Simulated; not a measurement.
# Ta2Ga6, a composed functional: a self-consistent calculation at fixed positions

Program: an electronic-structure code (development build), plane waves with its own PAW datasets. The cell is a slab in vacuum. It was generated, and needn't be a real material.

## Input

Lengths are in Å, energies in eV and positions fractional. Keys for the starting density, mixing and convergence are left out.

```yaml
crystal:
  lattice:
    - [3.65528, 0.0, 0.0]
    - [1.850459, -4.677329, 0.0]
    - [0.0, 0.0, 22.90268184]
  atoms:
    - { symbol: Ta, position: [0.126775, 0.744247, 0.48314106] }
    - { symbol: Ta, position: [0.305806, 0.447255, 0.62886443] }
    - { symbol: Ga, position: [0.594078, 0.861056, 0.41236704] }
    - { symbol: Ga, position: [0.724017, 0.599219, 0.55510988] }
    - { symbol: Ga, position: [0.27751, 0.453533, 0.37113558] }
    - { symbol: Ga, position: [0.46191, 0.160483, 0.52140735] }
    - { symbol: Ga, position: [0.861099, 0.317034, 0.44499445] }
    - { symbol: Ga, position: [0.013405, 0.033651, 0.59909849] }
kpoints:
  mp_grid: { grid: [5, 4, 1], shift: [0.0, 0.5, 0.0] }
magnetization:
  spin_polarized: false
scf:
  occupations: { method: gaussian, width: 0.0629 }
  lower_state_search: "off"
hamiltonian:
  pseudopotentials: { kind: paw }
  xc: { exchange: pbe, correlation: pbe }
efield:
  axis: 3
  dipole_correction: true
basis:
  ecutwfc: 420
```

## Result

- Free energy: -42558.4410 eV per cell, -5319.8051 eV per atom (its zero depends on the PAW datasets)
- Energy extrapolated to zero smearing: -42558.4298 eV per cell
- Valence electrons: 104
- k-points at the start of the run: 10
- Spin: not polarised

Electrons near each atom are the smooth valence density's integral over a sphere (radii in Å: Ta 1.40, Ga 1.40). The spheres may overlap, only waves up to 11 Å⁻¹ are summed, and the values aren't ionic charges.

| Atom | Electrons |
|---|---|
| Ta 1 | 11.46 |
| Ta 2 | 11.04 |
| Ga 3 | 12.23 |
| Ga 4 | 12.52 |
| Ga 5 | 11.92 |
| Ga 6 | 12.40 |
| Ga 7 | 12.35 |
| Ga 8 | 12.20 |

Long-wave Fourier components of the smooth valence density, as its integral over the cell times exp(-iG·r), in electrons:

| h k l | d, Å | Re | Im |
|---|---|---|---|
| 0 0 1 | 22.903 | -89.0 | 1.09 |
| 0 0 2 | 11.451 | 52.1 | -1.22 |
| 0 0 3 | 7.634 | -12.1 | 0.40 |
| 0 0 4 | 5.726 | -14.1 | 0.53 |
| 0 1 0 | 4.677 | -9.48 | -3.39 |
| 0 1 1 | 4.583 | 8.05 | 5.10 |
| 0 1 -1 | 4.583 | 3.51 | -0.96 |
| 0 0 5 | 4.580 | 20.4 | -0.74 |
| 0 1 2 | 4.330 | -1.04 | -3.46 |
| 0 1 -2 | 4.330 | 5.69 | 5.04 |
| 0 1 3 | 3.988 | -5.61 | 0.03 |
| 0 1 -3 | 3.988 | -11.0 | -5.54 |
| 0 0 6 | 3.817 | -12.1 | 0.08 |
| 0 1 4 | 3.622 | 6.94 | 2.78 |

This state isn't known to be the ground state.
